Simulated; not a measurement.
# CaTiO3, PBEsol with spin-orbit coupling: a self-consistent calculation at fixed positions

Program: an electronic-structure code (development build), plane waves with its own PAW datasets. The cell is strained, with displaced atoms. It was generated, and needn't be a real material.

## Input

Lengths are in Å, energies in eV and positions fractional. Keys for the starting density, mixing and convergence are left out.

```yaml
crystal:
  lattice:
    - [3.779057, -0.00956, 0.047543]
    - [-0.00956, 3.914881, 0.057855]
    - [0.047543, 0.057855, 4.001535]
  atoms:
    - { symbol: Ca, position: [0.983317, 0.976236, 0.011055] }
    - { symbol: Ti, position: [0.511765, 0.505561, 0.490062], spin: 1, spin_axis: [0.01188, 0.01446, 0.99982] }
    - { symbol: O, position: [0.989893, 0.498807, 0.495882] }
    - { symbol: O, position: [0.481437, 0.005349, 0.492789] }
    - { symbol: O, position: [0.506394, 0.49827, 0.992772] }
kpoints:
  mp_grid: { grid: [5, 5, 5], shift: [0.0, 0.0, 0.5] }
magnetization:
  noncollinear: true
  spin_orbit: true
scf:
  occupations: { method: fermi_dirac }
hamiltonian:
  pseudopotentials: { kind: paw_fr }
  xc: pbesol
basis:
  ecutwfc: 420
```

## Result

- Free energy: -5958.2847 eV per cell, -1191.6569 eV per atom (its zero depends on the PAW datasets)
- Energy extrapolated to zero smearing: -5958.2847 eV per cell
- Valence electrons: 40
- k-points at the start of the run: 125
- Spin: spinor wavefunctions, with every site's spin moment under 0.01 μB

Electrons near each atom are the smooth valence density's integral over a sphere (radii in Å: Ca 1.40, Ti 1.40, O 0.95). The spheres may overlap, only waves up to 11 Å⁻¹ are summed, and the values aren't ionic charges.

| Atom | Electrons |
|---|---|
| Ca 1 | 8.34 |
| Ti 2 | 12.20 |
| O 3 | 5.75 |
| O 4 | 5.69 |
| O 5 | 5.67 |

Long-wave Fourier components of the smooth valence density, as its integral over the cell times exp(-iG·r), in electrons:

| h k l | d, Å | Re | Im |
|---|---|---|---|
| 0 0 1 | 3.999 | -6.98 | -1.16 |
| 0 1 0 | 3.914 | -7.00 | 1.05 |
| 1 0 0 | 3.778 | -6.84 | 1.27 |
| 0 1 1 | 2.839 | 7.80 | 0.47 |
| 1 0 1 | 2.781 | 7.63 | 0.38 |
| 0 1 -1 | 2.757 | 7.48 | 0.89 |
| 1 -1 0 | 2.726 | 7.57 | -1.59 |
| 1 0 -1 | 2.713 | 7.37 | 0.48 |
| 1 1 0 | 2.711 | 7.31 | -0.21 |
| 1 1 1 | 2.284 | 9.29 | 1.92 |
| 1 -1 -1 | 2.255 | 9.24 | 0.81 |
| 1 -1 1 | 2.249 | 9.11 | 0.35 |
| 1 1 -1 | 2.205 | 8.83 | 2.26 |
| 0 0 2 | 2.000 | 17.3 | 0.81 |

This state isn't known to be the ground state.
